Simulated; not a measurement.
# Ba2PdIr3, a composed functional: a self-consistent calculation at fixed positions

Program: an electronic-structure code (development build), plane waves with its own PAW datasets. The cell is a known structure type with other elements put in, at an estimated volume. It was generated, and needn't be a real material.

## Input

Lengths are in Å, energies in eV and positions fractional. Keys for the starting density, mixing and convergence are left out.

```yaml
crystal:
  lattice:
    - [0.0, 0.0, 4.061294]
    - [0.0, -4.319399, 0.0]
    - [7.058724, 2.1597, -2.030647]
  atoms:
    - { symbol: Ba, position: [0.3539, 0.3539, 0.7078] }
    - { symbol: Ba, position: [0.6461, 0.6461, 0.2922] }
    - { symbol: Pd, position: [0.0, 0.0, 0.0] }
    - { symbol: Ir, position: [0.0, 0.5, 0.0] }
    - { symbol: Ir, position: [0.1519, 0.1519, 0.3038] }
    - { symbol: Ir, position: [0.8481, 0.8481, 0.6962] }
kpoints:
  mp_grid: { grid: [5, 4, 3], shift: [0.5, 0.5, 0.0] }
magnetization:
  spin_polarized: false
scf:
  occupations: { method: cold, width: 0.0839 }
  lower_state_search: "off"
hamiltonian:
  pseudopotentials: { kind: paw }
  xc: { exchange: { pbe: 0.4, b88: 0.6 }, correlation: pbe }
basis:
  ecutwfc: 420
```

## Result

- Free energy: -54777.3141 eV per cell, -9129.5524 eV per atom (its zero depends on the PAW datasets)
- Energy extrapolated to zero smearing: -54777.3120 eV per cell
- Valence electrons: 89
- k-points at the start of the run: 30
- Spin: not polarised

Electrons near each atom are the smooth valence density's integral over a sphere (radii in Å: Ba 1.40, Pd 1.40, Ir 1.40). The spheres may overlap, only waves up to 11 Å⁻¹ are summed, and the values aren't ionic charges.

| Atom | Electrons |
|---|---|
| Ba 1 | 7.68 |
| Ba 2 | 7.68 |
| Pd 3 | 19.06 |
| Ir 4 | 16.71 |
| Ir 5 | 16.36 |
| Ir 6 | 16.36 |

Long-wave Fourier components of the smooth valence density, as its integral over the cell times exp(-iG·r), in electrons:

| h k l | d, Å | Re | Im |
|---|---|---|---|
| 0 0 1 | 7.059 | 17.4 | 0.00 |
| 0 1 -1 | 4.130 | 9.43 | 0.00 |
| 0 1 0 | 4.130 | 9.43 | 0.00 |
| 1 0 0 | 3.903 | 33.9 | 0.00 |
| 1 0 -1 | 3.903 | 33.9 | 0.00 |
| 0 0 2 | 3.529 | -1.42 | 0.00 |
| 0 1 1 | 3.182 | -11.8 | 0.00 |
| 0 1 -2 | 3.182 | -11.8 | 0.00 |
| 1 0 1 | 3.075 | 8.92 | 0.00 |
| 1 0 -2 | 3.075 | 8.92 | 0.00 |
| 1 1 -1 | 2.959 | 27.9 | 0.00 |
| 1 -1 0 | 2.959 | 27.9 | 0.00 |
| 1 1 0 | 2.729 | -5.79 | 0.00 |
| 1 1 -2 | 2.729 | -5.79 | 0.00 |

This state isn't known to be the ground state.
